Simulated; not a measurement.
# Ba2Ti2O6, r2SCAN: a self-consistent calculation at fixed positions

Program: an electronic-structure code (development build), plane waves with its own PAW datasets. The cell matches entry 9014492 of the Crystallography Open Database, at 1.024 times its volume per atom.

## Input

Lengths are in Å, energies in eV and positions fractional. Keys for the starting density, mixing and convergence are left out.

```yaml
crystal:
  lattice:
    - [-4.0149015, -2.86011833, 2.87024933]
    - [-4.0149015, 2.86011833, -2.87024933]
    - [0.0, 2.86011833, 2.87024933]
  atoms:
    - { symbol: Ba, position: [0.0, 0.0, 0.0] }
    - { symbol: Ba, position: [0.5, 0.5, 0.0] }
    - { symbol: Ti, position: [0.0085, 0.4915, 0.517] }
    - { symbol: Ti, position: [0.5085, 0.9915, 0.517] }
    - { symbol: O, position: [0.2445, 0.7555, 0.489] }
    - { symbol: O, position: [0.7445, 0.2555, 0.489] }
    - { symbol: O, position: [0.246165, 0.253835, 0.50453] }
    - { symbol: O, position: [0.746165, 0.753835, 0.50453] }
    - { symbol: O, position: [0.002265, 0.497735, 0.99233] }
    - { symbol: O, position: [0.502265, 0.997735, 0.99233] }
kpoints:
  mp_grid: { grid: [3, 3, 5], shift: [0.5, 0.5, 0.0] }
magnetization:
  spin_polarized: false
scf:
  occupations: { method: methfessel_paxton, width: 0.0104 }
hamiltonian:
  pseudopotentials: { kind: paw }
  xc: r2scan
basis:
  ecutwfc: 500
```

## Result

- Free energy: -20367.5540 eV per cell, -2036.7554 eV per atom (its zero depends on the PAW datasets)
- Energy extrapolated to zero smearing: -20367.5540 eV per cell
- Valence electrons: 80
- k-points at the start of the run: 16
- Spin: not polarised

Electrons near each atom are the smooth valence density's integral over a sphere (radii in Å: Ba 1.40, Ti 1.40, O 0.95). The spheres may overlap, only waves up to 11 Å⁻¹ are summed, and the values aren't ionic charges.

| Atom | Electrons |
|---|---|
| Ba 1 | 7.42 |
| Ba 2 | 7.42 |
| Ti 3 | 11.57 |
| Ti 4 | 11.57 |
| O 5 | 5.73 |
| O 6 | 5.73 |
| O 7 | 5.73 |
| O 8 | 5.73 |
| O 9 | 5.73 |
| O 10 | 5.73 |

Long-wave Fourier components of the smooth valence density, as its integral over the cell times exp(-iG·r), in electrons:

| h k l | d, Å | Re | Im |
|---|---|---|---|
| 0 0 1 | 4.052 | -17.0 | 1.96 |
| 1 -1 0 | 4.052 | -17.0 | 1.96 |
| 1 1 0 | 4.015 | -17.0 | 0.00 |
| 1 -1 1 | 2.870 | 10.8 | -2.13 |
| 1 -1 -1 | 2.860 | 11.2 | 0.00 |
| 0 2 0 | 2.852 | 11.0 | 2.78 |
| 1 1 1 | 2.852 | 11.0 | -2.78 |
| 1 1 -1 | 2.852 | 11.0 | 2.78 |
| 2 0 0 | 2.852 | 11.0 | -2.78 |
| 0 2 -1 | 2.335 | 14.6 | -3.80 |
| 2 0 1 | 2.335 | 14.6 | 3.80 |
| 0 2 1 | 2.329 | 14.3 | 0.00 |
| 2 0 -1 | 2.329 | 14.3 | 0.00 |
| 0 0 2 | 2.026 | 30.0 | -0.91 |

This state isn't known to be the ground state.
